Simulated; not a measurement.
# Nb2Br10, PBE: a self-consistent calculation at fixed positions

Program: an electronic-structure code (development build), plane waves with its own PAW datasets. The cell is strained, with displaced atoms. It was generated, and needn't be a real material.

## Input

Lengths are in Å, energies in eV and positions fractional. Keys for the starting density, mixing and convergence are left out.

```yaml
crystal:
  lattice:
    - [6.700678, -0.012909, 0.037985]
    - [-3.227377, 6.418662, 0.087401]
    - [-0.094962, -3.428615, 9.007141]
  atoms:
    - { symbol: Nb, position: [0.897192, 0.776161, 0.241151] }
    - { symbol: Nb, position: [0.11273, 0.239716, 0.7295] }
    - { symbol: Br, position: [0.270354, 0.271495, 0.46359] }
    - { symbol: Br, position: [0.760384, 0.829354, 0.511691] }
    - { symbol: Br, position: [0.092012, 0.60549, 0.373262] }
    - { symbol: Br, position: [0.902942, 0.355024, 0.638507] }
    - { symbol: Br, position: [0.744397, 0.035198, 0.289756] }
    - { symbol: Br, position: [0.350974, 0.032435, 0.773739] }
    - { symbol: Br, position: [0.58175, 0.439537, 0.179717] }
    - { symbol: Br, position: [0.420424, 0.617546, 0.821089] }
    - { symbol: Br, position: [0.085608, 0.78323, 0.037163] }
    - { symbol: Br, position: [0.934951, 0.243231, 0.919046] }
kpoints:
  mp_grid: { grid: [3, 3, 2], shift: [0.5, 0.0, 0.0] }
magnetization:
  spin_polarized: false
scf:
  occupations: { method: fermi_dirac }
  lower_state_search: "off"
hamiltonian:
  pseudopotentials: { kind: paw }
  xc: pbe
basis:
  ecutwfc: 420
```

## Result

- Free energy: -36943.3717 eV per cell, -3078.6143 eV per atom (its zero depends on the PAW datasets)
- Energy extrapolated to zero smearing: -36943.3668 eV per cell
- Valence electrons: 96
- k-points at the start of the run: 10
- Spin: not polarised

Electrons near each atom are the smooth valence density's integral over a sphere (radii in Å: Nb 1.40, Br 1.40). The spheres may overlap, only waves up to 11 Å⁻¹ are summed, and the values aren't ionic charges.

| Atom | Electrons |
|---|---|
| Nb 1 | 11.38 |
| Nb 2 | 11.61 |
| Br 3 | 6.05 |
| Br 4 | 6.09 |
| Br 5 | 6.00 |
| Br 6 | 6.30 |
| Br 7 | 6.10 |
| Br 8 | 6.01 |
| Br 9 | 6.17 |
| Br 10 | 6.11 |
| Br 11 | 6.14 |
| Br 12 | 6.31 |

Long-wave Fourier components of the smooth valence density, as its integral over the cell times exp(-iG·r), in electrons:

| h k l | d, Å | Re | Im |
|---|---|---|---|
| 0 0 1 | 9.063 | -5.59 | 1.05 |
| 0 1 -1 | 6.061 | -23.7 | 3.36 |
| 0 1 0 | 6.030 | -0.50 | -2.44 |
| 1 0 0 | 5.900 | 21.8 | -0.02 |
| 1 -1 0 | 5.815 | 12.5 | 4.93 |
| 1 0 -1 | 5.364 | -20.9 | 0.29 |
| 1 -1 1 | 5.311 | -22.3 | -10.3 |
| 1 0 1 | 4.610 | 15.8 | -3.13 |
| 1 -1 -1 | 4.562 | 12.0 | -2.11 |
| 0 0 2 | 4.531 | -18.1 | 3.72 |
| 0 1 -2 | 4.415 | -0.19 | 0.83 |
| 0 1 1 | 4.380 | 20.5 | 4.12 |
| 1 0 -2 | 3.919 | -7.77 | 0.57 |
| 1 -1 2 | 3.902 | -13.8 | -4.08 |

This state isn't known to be the ground state.
